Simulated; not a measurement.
# O4Sc2F2S2, a composed functional: a self-consistent calculation at fixed positions

Program: an electronic-structure code (development build), plane waves with its own PAW datasets. The cell is a known structure type with other elements put in, then strained and with its atoms displaced. It was generated, and needn't be a real material.

## Input

Lengths are in Å, energies in eV and positions fractional. Keys for the starting density, mixing and convergence are left out.

```yaml
crystal:
  lattice:
    - [6.368391, -0.000297, -0.010563]
    - [-0.000242, 5.194131, -0.003951]
    - [-1.304294, -0.003035, 4.067123]
  atoms:
    - { symbol: O, position: [0.676344, 0.040014, 0.323985] }
    - { symbol: O, position: [0.315051, 0.562673, 0.670705] }
    - { symbol: O, position: [0.308862, 0.96739, 0.670465] }
    - { symbol: O, position: [0.669411, 0.480863, 0.316917] }
    - { symbol: Sc, position: [0.327843, 0.282209, 0.130288] }
    - { symbol: Sc, position: [0.702319, 0.721858, 0.846003] }
    - { symbol: F, position: [0.883862, 0.247694, 0.761116] }
    - { symbol: F, position: [0.120711, 0.766971, 0.242012] }
    - { symbol: S, position: [0.827879, 0.28627, 0.447545] }
    - { symbol: S, position: [0.149644, 0.74827, 0.54694] }
kpoints:
  mp_grid: { grid: [3, 4, 5], shift: [0.0, 0.0, 0.0] }
magnetization:
  spin_polarized: false
scf:
  occupations: { method: gaussian, width: 0.0125 }
  lower_state_search: "off"
hamiltonian:
  pseudopotentials: { kind: paw }
  xc: { exchange: r2scan, correlation: pbe }
basis:
  ecutwfc: 500
```

## Result

- Free energy: -9973.2747 eV per cell, -997.3275 eV per atom (its zero depends on the PAW datasets)
- Energy extrapolated to zero smearing: -9973.2744 eV per cell
- Valence electrons: 72
- k-points at the start of the run: 31
- Spin: not polarised

Electrons near each atom are the smooth valence density's integral over a sphere (radii in Å: O 0.95, Sc 1.40, F 0.96, S 1.32). The spheres may overlap, only waves up to 11 Å⁻¹ are summed, and the values aren't ionic charges.

| Atom | Electrons |
|---|---|
| O 1 | 5.86 |
| O 2 | 6.14 |
| O 3 | 5.98 |
| O 4 | 6.11 |
| Sc 5 | 9.38 |
| Sc 6 | 9.39 |
| F 7 | 7.19 |
| F 8 | 7.24 |
| S 9 | 10.36 |
| S 10 | 11.00 |

Long-wave Fourier components of the smooth valence density, as its integral over the cell times exp(-iG·r), in electrons:

| h k l | d, Å | Re | Im |
|---|---|---|---|
| 1 0 0 | 6.061 | -1.97 | 0.47 |
| 0 1 0 | 5.194 | -3.35 | 1.27 |
| 0 0 1 | 4.065 | -5.76 | 0.47 |
| 1 0 -1 | 3.990 | -2.46 | -1.72 |
| 1 -1 0 | 3.945 | -2.86 | -2.62 |
| 1 1 0 | 3.943 | 5.62 | 0.08 |
| 0 1 -1 | 3.204 | 3.81 | -1.59 |
| 0 1 1 | 3.199 | -6.37 | -1.49 |
| 1 1 -1 | 3.166 | -25.7 | 2.36 |
| 1 -1 -1 | 3.162 | 24.8 | 0.13 |
| 2 0 0 | 3.030 | -21.0 | 0.39 |
| 1 0 1 | 2.979 | -2.35 | 1.67 |
| 2 0 -1 | 2.892 | 15.7 | 4.23 |
| 2 -1 0 | 2.618 | -17.0 | 1.29 |

This state isn't known to be the ground state.
